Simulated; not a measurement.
# BiBa2Sb2, r2SCAN: a self-consistent calculation at fixed positions

Program: an electronic-structure code (development build), plane waves with its own PAW datasets. The cell is a known structure type with other elements put in, at an estimated volume, with no exact symmetry. It was generated, and needn't be a real material.

## Input

Lengths are in Å, energies in eV and positions fractional. Keys for the starting density, mixing and convergence are left out.

```yaml
crystal:
  lattice:
    - [-2.50297379, 3.92888894, 4.71615443]
    - [4.87959535, -0.0528623, -0.02024605]
    - [2.41835506, 3.99930825, -4.81188901]
  atoms:
    - { symbol: Bi, position: [0.014602, 0.033655, 0.972389] }
    - { symbol: Ba, position: [0.717274, 0.167574, 0.300126] }
    - { symbol: Ba, position: [0.232776, 0.785888, 0.723152] }
    - { symbol: Sb, position: [0.683799, 0.470696, 0.658732] }
    - { symbol: Sb, position: [0.269467, 0.486261, 0.314091] }
kpoints:
  mp_grid: { grid: [3, 4, 3], shift: [0.0, 0.0, 0.5] }
magnetization:
  spin_polarized: false
scf:
  occupations: { method: fermi_dirac }
  lower_state_search: "off"
hamiltonian:
  pseudopotentials: { kind: paw }
  xc: r2scan
basis:
  ecutwfc: 500
```

## Result

- Free energy: -37342.3817 eV per cell, -7468.4763 eV per atom (its zero depends on the PAW datasets)
- Energy extrapolated to zero smearing: -37342.3372 eV per cell
- Valence electrons: 65
- k-points at the start of the run: 19
- Spin: not polarised

Electrons near each atom are the smooth valence density's integral over a sphere (radii in Å: Bi 1.40, Ba 1.40, Sb 1.40). The spheres may overlap, only waves up to 11 Å⁻¹ are summed, and the values aren't ionic charges.

| Atom | Electrons |
|---|---|
| Bi 1 | 12.83 |
| Ba 2 | 7.37 |
| Ba 3 | 7.41 |
| Sb 4 | 13.15 |
| Sb 5 | 13.11 |

Long-wave Fourier components of the smooth valence density, as its integral over the cell times exp(-iG·r), in electrons:

| h k l | d, Å | Re | Im |
|---|---|---|---|
| 0 0 1 | 6.164 | -3.25 | 1.44 |
| 1 0 0 | 6.013 | 5.03 | -2.25 |
| 1 0 -1 | 4.753 | 22.6 | -4.22 |
| 1 -1 -1 | 4.356 | -12.1 | 0.98 |
| 0 1 0 | 4.325 | -7.99 | -4.72 |
| 1 -1 0 | 4.195 | 5.11 | 1.19 |
| 0 1 1 | 4.115 | 11.1 | 1.32 |
| 1 0 1 | 3.962 | 4.73 | -2.02 |
| 0 1 -1 | 3.154 | 21.4 | -1.37 |
| 1 -1 -2 | 3.143 | 27.8 | -2.76 |
| 2 -1 -1 | 3.136 | 15.3 | 0.57 |
| 0 0 2 | 3.082 | -8.70 | 1.93 |
| 1 1 0 | 3.080 | 19.3 | 1.10 |
| 2 0 0 | 3.006 | -13.4 | -7.98 |

This state isn't known to be the ground state.
